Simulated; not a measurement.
# CdSnNa2S4, PBE: a self-consistent calculation at fixed positions

Program: an electronic-structure code (development build), plane waves with its own PAW datasets. The cell is strained, with displaced atoms. It was generated, and needn't be a real material.

## Input

Lengths are in Å, energies in eV and positions fractional. Keys for the starting density, mixing and convergence are left out.

```yaml
crystal:
  lattice:
    - [4.654535, 4.829586, 0.091713]
    - [4.409762, -4.588424, 0.198924]
    - [4.392675, 0.173976, -4.686439]
  atoms:
    - { symbol: Cd, position: [0.00361, 0.997347, 0.45753] }
    - { symbol: Sn, position: [0.252288, 0.775387, 0.98518] }
    - { symbol: Na, position: [0.7817, 0.233387, 0.997176] }
    - { symbol: Na, position: [0.560519, 0.451886, 0.47665] }
    - { symbol: S, position: [0.603203, 0.837551, 0.047247] }
    - { symbol: S, position: [0.07869, 0.335845, 0.076654] }
    - { symbol: S, position: [0.3196, 0.039725, 0.601513] }
    - { symbol: S, position: [0.921397, 0.654477, 0.407835] }
kpoints:
  mp_grid: { grid: [3, 4, 4], shift: [0.5, 0.5, 0.5] }
magnetization:
  spin_polarized: false
scf:
  occupations: { method: fermi_dirac }
  lower_state_search: "off"
hamiltonian:
  pseudopotentials: { kind: paw }
  xc: pbe
basis:
  ecutwfc: 420
```

## Result

- Free energy: -20863.4639 eV per cell, -2607.9330 eV per atom (its zero depends on the PAW datasets)
- Energy extrapolated to zero smearing: -20863.4638 eV per cell
- Valence electrons: 76
- k-points at the start of the run: 24
- Spin: not polarised

Electrons near each atom are the smooth valence density's integral over a sphere (radii in Å: Cd 1.40, Sn 1.40, Na 1.40, S 1.32). The spheres may overlap, only waves up to 11 Å⁻¹ are summed, and the values aren't ionic charges.

| Atom | Electrons |
|---|---|
| Cd 1 | 18.84 |
| Sn 2 | 12.57 |
| Na 3 | 8.37 |
| Na 4 | 8.40 |
| S 5 | 5.22 |
| S 6 | 5.43 |
| S 7 | 5.57 |
| S 8 | 5.51 |

Long-wave Fourier components of the smooth valence density, as the integral over the cell of the density times exp(-iG·r), in electrons:

| h k l | d, Å | Re | Im |
|---|---|---|---|
| 1 0 0 | 5.577 | 14.1 | -2.57 |
| 0 1 0 | 5.458 | 14.4 | 4.06 |
| 1 0 1 | 5.433 | -4.97 | -11.6 |
| 0 1 1 | 5.164 | -6.72 | 4.48 |
| 0 0 1 | 4.824 | -4.40 | -7.62 |
| 1 -1 0 | 4.703 | 3.56 | -4.53 |
| 1 1 1 | 4.521 | -5.67 | -5.32 |
| 1 -1 1 | 3.410 | -31.8 | 11.2 |
| 1 1 0 | 3.405 | 26.3 | -6.71 |
| 2 0 1 | 3.350 | -34.5 | -9.88 |
| 1 -1 -1 | 3.326 | -35.1 | 22.2 |
| 1 1 2 | 3.201 | 23.4 | 9.38 |
| 0 2 1 | 3.175 | -35.5 | 2.90 |
| 0 1 -1 | 2.941 | -5.69 | 1.56 |

This state isn't known to be the ground state.
